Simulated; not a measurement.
# Th2S2O2, r2SCAN: a self-consistent calculation at fixed positions

Program: an electronic-structure code (development build), plane waves with its own PAW datasets. The cell is a known structure type with other elements put in, at an estimated volume. It was generated, and needn't be a real material.

## Input

Lengths are in Å, energies in eV and positions fractional. Keys for the starting density, mixing and convergence are left out.

```yaml
crystal:
  lattice:
    - [3.967297, 0.0, 0.0]
    - [0.0, 3.967297, 0.0]
    - [0.0, 0.0, 6.931907]
  atoms:
    - { symbol: Th, position: [0.25, 0.25, 0.18955] }
    - { symbol: Th, position: [0.75, 0.75, 0.81045] }
    - { symbol: S, position: [0.25, 0.25, 0.6367] }
    - { symbol: S, position: [0.75, 0.75, 0.3633] }
    - { symbol: O, position: [0.75, 0.25, 0.0] }
    - { symbol: O, position: [0.25, 0.75, 0.0] }
kpoints:
  mp_grid: { grid: [5, 5, 3], shift: [0.5, 0.5, 0.0] }
magnetization:
  spin_polarized: false
scf:
  occupations: { method: fermi_dirac }
  lower_state_search: "off"
hamiltonian:
  pseudopotentials: { kind: paw }
  xc: r2scan
basis:
  ecutwfc: 500
```

## Result

- Free energy: -29452.7357 eV per cell, -4908.7893 eV per atom (its zero depends on the PAW datasets)
- Energy extrapolated to zero smearing: -29452.7357 eV per cell
- Valence electrons: 48
- k-points at the start of the run: 12
- Spin: not polarised

Electrons near each atom are the smooth valence density's integral over a sphere (radii in Å: Th 1.40, S 1.32, O 0.95). The spheres may overlap, only waves up to 11 Å⁻¹ are summed, and the values aren't ionic charges.

| Atom | Electrons |
|---|---|
| Th 1 | 8.50 |
| Th 2 | 8.50 |
| S 3 | 5.41 |
| S 4 | 5.41 |
| O 5 | 5.81 |
| O 6 | 5.81 |

Long-wave Fourier components of the smooth valence density, as its integral over the cell times exp(-iG·r), in electrons:

| h k l | d, Å | Re | Im |
|---|---|---|---|
| 0 0 1 | 6.932 | 11.5 | 0.00 |
| 0 0 2 | 3.466 | 1.65 | 0.00 |
| 0 1 1 | 3.443 | -3.98 | 0.00 |
| 0 1 -1 | 3.443 | 3.98 | 0.00 |
| 1 0 1 | 3.443 | -3.98 | 0.00 |
| 1 0 -1 | 3.443 | 3.98 | 0.00 |
| 1 1 0 | 2.805 | -2.67 | 0.00 |
| 1 -1 0 | 2.805 | 2.67 | 0.00 |
| 0 1 2 | 2.610 | -7.86 | 0.00 |
| 0 1 -2 | 2.610 | 7.86 | 0.00 |
| 1 0 2 | 2.610 | -7.86 | 0.00 |
| 1 0 -2 | 2.610 | 7.86 | 0.00 |
| 1 1 1 | 2.600 | 8.75 | 0.00 |
| 1 1 -1 | 2.600 | 8.75 | 0.00 |

This state isn't known to be the ground state.
